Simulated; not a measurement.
# Ag4Sc, PBE: a self-consistent calculation at fixed positions

Program: an electronic-structure code (development build), plane waves with its own PAW datasets. The cell matches entry 2105374 of the Crystallography Open Database, at 1.017 times its volume per atom.

## Input

Lengths are in Å, energies in eV and positions fractional. Keys for the starting density, mixing and convergence are left out.

```yaml
crystal:
  lattice:
    - [0.0, 0.0, 4.0914]
    - [3.30542, -3.30542, 2.0457]
    - [3.30542, 3.30542, -2.0457]
  atoms:
    - { symbol: Ag, position: [0.4, 0.8, 0.6] }
    - { symbol: Ag, position: [0.2, 0.4, 0.8] }
    - { symbol: Ag, position: [0.6, 0.2, 0.4] }
    - { symbol: Ag, position: [0.8, 0.6, 0.2] }
    - { symbol: Sc, position: [0.0, 0.0, 0.0] }
kpoints:
  mp_grid: { grid: [5, 4, 4], shift: [0.0, 0.5, 0.5] }
magnetization:
  spin_polarized: false
scf:
  occupations: { method: fermi_dirac }
  lower_state_search: "off"
hamiltonian:
  pseudopotentials: { kind: paw }
  xc: pbe
basis:
  ecutwfc: 420
```

## Result

- Free energy: -32499.0847 eV per cell, -6499.8169 eV per atom (its zero depends on the PAW datasets)
- Energy extrapolated to zero smearing: -32499.0531 eV per cell
- Valence electrons: 87
- k-points at the start of the run: 40
- Spin: not polarised

Electrons near each atom are the smooth valence density's integral over a sphere (radii in Å: Ag 1.40, Sc 1.40). The spheres may overlap, only waves up to 11 Å⁻¹ are summed, and the values aren't ionic charges.

| Atom | Electrons |
|---|---|
| Ag 1 | 18.13 |
| Ag 2 | 18.13 |
| Ag 3 | 18.13 |
| Ag 4 | 18.13 |
| Sc 5 | 9.51 |

Long-wave Fourier components of the smooth valence density, as its integral over the cell times exp(-iG·r), in electrons:

| h k l | d, Å | Re | Im |
|---|---|---|---|
| 0 0 1 | 4.675 | -7.45 | 0.00 |
| 0 1 0 | 4.675 | -7.45 | 0.00 |
| 1 0 0 | 3.479 | -6.90 | 0.00 |
| 1 0 -1 | 3.479 | -6.89 | 0.00 |
| 1 1 0 | 3.479 | -6.89 | 0.00 |
| 1 1 -1 | 3.479 | -6.89 | 0.00 |
| 0 1 1 | 3.305 | -6.74 | 0.00 |
| 0 1 -1 | 3.305 | -6.74 | 0.00 |
| 1 0 1 | 2.396 | 46.4 | 0.00 |
| 1 0 -2 | 2.396 | -5.25 | 0.00 |
| 1 1 1 | 2.396 | -5.25 | 0.00 |
| 1 1 -2 | 2.396 | 46.4 | 0.00 |
| 1 2 0 | 2.396 | 46.4 | 0.00 |
| 1 2 -1 | 2.396 | -5.25 | 0.00 |

This state isn't known to be the ground state.
